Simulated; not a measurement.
# AuHo, r2SCAN: a self-consistent calculation at fixed positions

Program: an electronic-structure code (development build), plane waves with its own PAW datasets. The cell is a known structure type with other elements put in, at an estimated volume. It was generated, and needn't be a real material.

## Input

Lengths are in Å, energies in eV and positions fractional. Keys for the starting density, mixing and convergence are left out.

```yaml
crystal:
  lattice:
    - [3.486071, 0.0, 0.0]
    - [0.0, 3.486071, 0.0]
    - [0.0, 0.0, 3.486071]
  atoms:
    - { symbol: Au, position: [0.0, 0.0, 0.0] }
    - { symbol: Ho, position: [0.5, 0.5, 0.5] }
kpoints:
  mp_grid: { grid: [5, 5, 5], shift: [0.0, 0.0, 0.0] }
magnetization:
  spin_polarized: false
scf:
  occupations: { method: methfessel_paxton, width: 0.0289 }
hamiltonian:
  pseudopotentials: { kind: paw }
  xc: r2scan
basis:
  ecutwfc: 500
```

## Result

- Free energy: -24493.0009 eV per cell, -12246.5004 eV per atom (its zero depends on the PAW datasets)
- Energy extrapolated to zero smearing: -24493.0008 eV per cell
- Valence electrons: 40
- k-points at the start of the run: 63 (the crystal's symmetry wasn't imposed)
- Spin: not polarised

Electrons near each atom are the smooth valence density's integral over a sphere (radii in Å: Au 1.40, Ho 1.40). The spheres may overlap, only waves up to 11 Å⁻¹ are summed, and the values aren't ionic charges.

| Atom | Electrons |
|---|---|
| Au 1 | 18.00 |
| Ho 2 | 18.99 |

Long-wave Fourier components of the smooth valence density, as its integral over the cell times exp(-iG·r), in electrons:

| h k l | d, Å | Re | Im |
|---|---|---|---|
| 0 0 1 | 3.486 | -1.63 | 0.00 |
| 0 1 0 | 3.486 | -1.63 | 0.00 |
| 1 0 0 | 3.486 | -1.63 | 0.00 |
| 0 1 1 | 2.465 | 21.2 | 0.00 |
| 0 1 -1 | 2.465 | 21.2 | 0.00 |
| 1 0 1 | 2.465 | 21.2 | 0.00 |
| 1 0 -1 | 2.465 | 21.2 | 0.00 |
| 1 1 0 | 2.465 | 21.2 | 0.00 |
| 1 -1 0 | 2.465 | 21.2 | 0.00 |
| 1 1 1 | 2.013 | -2.50 | 0.00 |
| 1 1 -1 | 2.013 | -2.50 | 0.00 |
| 1 -1 1 | 2.013 | -2.50 | 0.00 |
| 1 -1 -1 | 2.013 | -2.50 | 0.00 |
| 0 0 2 | 1.743 | 13.2 | 0.00 |

This state isn't known to be the ground state.
